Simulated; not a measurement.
# Ir6Hf2B8, RPBE: a self-consistent calculation at fixed positions

Program: an electronic-structure code (development build), plane waves with its own PAW datasets. The cell is strained, with displaced atoms. It was generated, and needn't be a real material.

## Input

Lengths are in Å, energies in eV and positions fractional. Keys for the starting density, mixing and convergence are left out.

```yaml
crystal:
  lattice:
    - [7.624821, -0.008097, -0.021602]
    - [-3.819423, 6.585558, -0.037115]
    - [-0.00998, -0.02556, 3.588478]
  atoms:
    - { symbol: Ir, position: [0.082528, 0.330246, 0.258388] }
    - { symbol: Ir, position: [0.736622, 0.071232, 0.743127] }
    - { symbol: Ir, position: [0.674125, 0.74197, 0.234979] }
    - { symbol: Ir, position: [0.924419, 0.670593, 0.757744] }
    - { symbol: Ir, position: [0.260628, 0.933799, 0.234994] }
    - { symbol: Ir, position: [0.321261, 0.251204, 0.761591] }
    - { symbol: Hf, position: [0.335985, 0.668345, 0.759405] }
    - { symbol: Hf, position: [0.668787, 0.331468, 0.245519] }
    - { symbol: B, position: [0.005426, 0.008633, 0.003471] }
    - { symbol: B, position: [0.993497, 0.996685, 0.489328] }
    - { symbol: B, position: [0.400336, 0.450315, 0.256372] }
    - { symbol: B, position: [0.954059, 0.389669, 0.75993] }
    - { symbol: B, position: [0.55533, 0.958567, 0.23321] }
    - { symbol: B, position: [0.60151, 0.562723, 0.733282] }
    - { symbol: B, position: [0.034803, 0.602545, 0.252734] }
    - { symbol: B, position: [0.4346, 0.037349, 0.749931] }
kpoints:
  mp_grid: { grid: [3, 3, 5], shift: [0.5, 0.5, 0.0] }
magnetization:
  spin_polarized: false
scf:
  occupations: { method: gaussian, width: 0.0617 }
  lower_state_search: "off"
hamiltonian:
  pseudopotentials: { kind: paw }
  xc: rpbe
basis:
  ecutwfc: 420
```

## Result

- Free energy: -104423.8974 eV per cell, -6526.4936 eV per atom (its zero depends on the PAW datasets)
- Energy extrapolated to zero smearing: -104423.8941 eV per cell
- Valence electrons: 178
- k-points at the start of the run: 23
- Spin: not polarised

Electrons near each atom are the smooth valence density's integral over a sphere (radii in Å: Ir 1.40, Hf 1.40, B 1.15). The spheres may overlap, only waves up to 11 Å⁻¹ are summed, and the values aren't ionic charges.

| Atom | Electrons |
|---|---|
| Ir 1 | 16.37 |
| Ir 2 | 16.39 |
| Ir 3 | 16.39 |
| Ir 4 | 16.36 |
| Ir 5 | 16.41 |
| Ir 6 | 16.33 |
| Hf 7 | 24.07 |
| Hf 8 | 24.06 |
| B 9 | 3.04 |
| B 10 | 3.00 |
| B 11 | 3.18 |
| B 12 | 3.10 |
| B 13 | 3.19 |
| B 14 | 3.16 |
| B 15 | 3.10 |
| B 16 | 3.23 |

Long-wave Fourier components of the smooth valence density, as its integral over the cell times exp(-iG·r), in electrons:

| h k l | d, Å | Re | Im |
|---|---|---|---|
| 1 -1 0 | 6.604 | -10.2 | -0.03 |
| 1 0 0 | 6.591 | -11.7 | -0.38 |
| 0 1 0 | 6.581 | -9.87 | -0.36 |
| 2 -1 0 | 3.812 | 11.9 | -2.55 |
| 1 -2 0 | 3.806 | 8.02 | -1.53 |
| 1 1 0 | 3.799 | 6.43 | -1.34 |
| 0 0 1 | 3.588 | 4.21 | -0.12 |
| 2 -2 0 | 3.302 | -28.0 | 1.04 |
| 2 0 0 | 3.296 | -31.9 | -0.36 |
| 0 2 0 | 3.291 | -29.3 | -1.56 |
| 0 1 -1 | 3.170 | 18.5 | 1.69 |
| 1 0 -1 | 3.168 | -19.1 | -1.03 |
| 1 -1 1 | 3.156 | -17.9 | -2.11 |
| 1 -1 -1 | 3.150 | 18.2 | -1.07 |

This state isn't known to be the ground state.
